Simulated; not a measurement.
# PbF2, a composed functional: a self-consistent calculation at fixed positions

Program: an electronic-structure code (development build), plane waves with its own PAW datasets. The cell matches entry 9014557 of the Crystallography Open Database, at 0.974 times its volume per atom.

## Input

Lengths are in Å, energies in eV and positions fractional. Keys for the starting density, mixing and convergence are left out.

```yaml
crystal:
  lattice:
    - [0.0, 2.94363005, 2.94363005]
    - [2.94363005, 0.0, 2.94363005]
    - [2.94363005, 2.94363005, 0.0]
  atoms:
    - { symbol: Pb, position: [0.0, 0.0, 0.0] }
    - { symbol: F, position: [0.25, 0.25, 0.25] }
    - { symbol: F, position: [0.75, 0.75, 0.75] }
kpoints:
  mp_grid: { grid: [5, 5, 5], shift: [0.0, 0.0, 0.0] }
magnetization:
  spin_polarized: false
scf:
  occupations: { method: fermi_dirac }
  lower_state_search: "off"
hamiltonian:
  pseudopotentials: { kind: paw }
  xc: { exchange: r2scan, correlation: pbesol }
basis:
  ecutwfc: 500
```

## Result

- Free energy: -13559.9122 eV per cell, -4519.9707 eV per atom (its zero depends on the PAW datasets)
- Energy extrapolated to zero smearing: -13559.9122 eV per cell
- Valence electrons: 28
- k-points at the start of the run: 10
- Spin: not polarised

Electrons near each atom are the smooth valence density's integral over a sphere (radii in Å: Pb 1.40, F 0.96). The spheres may overlap, only waves up to 11 Å⁻¹ are summed, and the values aren't ionic charges.

| Atom | Electrons |
|---|---|
| Pb 1 | 11.73 |
| F 2 | 6.73 |
| F 3 | 6.73 |

Long-wave Fourier components of the smooth valence density, as its integral over the cell times exp(-iG·r), in electrons:

| h k l | d, Å | Re | Im |
|---|---|---|---|
| 0 0 1 | 3.399 | 8.38 | 0.00 |
| 0 1 0 | 3.399 | 8.38 | 0.00 |
| 1 0 0 | 3.399 | 8.38 | 0.00 |
| 1 1 1 | 3.399 | 8.38 | 0.00 |
| 0 1 1 | 2.944 | -3.67 | 0.00 |
| 1 0 1 | 2.944 | -3.67 | 0.00 |
| 1 1 0 | 2.944 | -3.67 | 0.00 |
| 0 1 -1 | 2.082 | 13.0 | 0.00 |
| 1 0 -1 | 2.082 | 13.0 | 0.00 |
| 1 1 2 | 2.082 | 13.0 | 0.00 |
| 1 2 1 | 2.082 | 13.0 | 0.00 |
| 1 -1 0 | 2.082 | 13.0 | 0.00 |
| 2 1 1 | 2.082 | 13.0 | 0.00 |
| 0 1 2 | 1.775 | 3.46 | 0.00 |

This state isn't known to be the ground state.
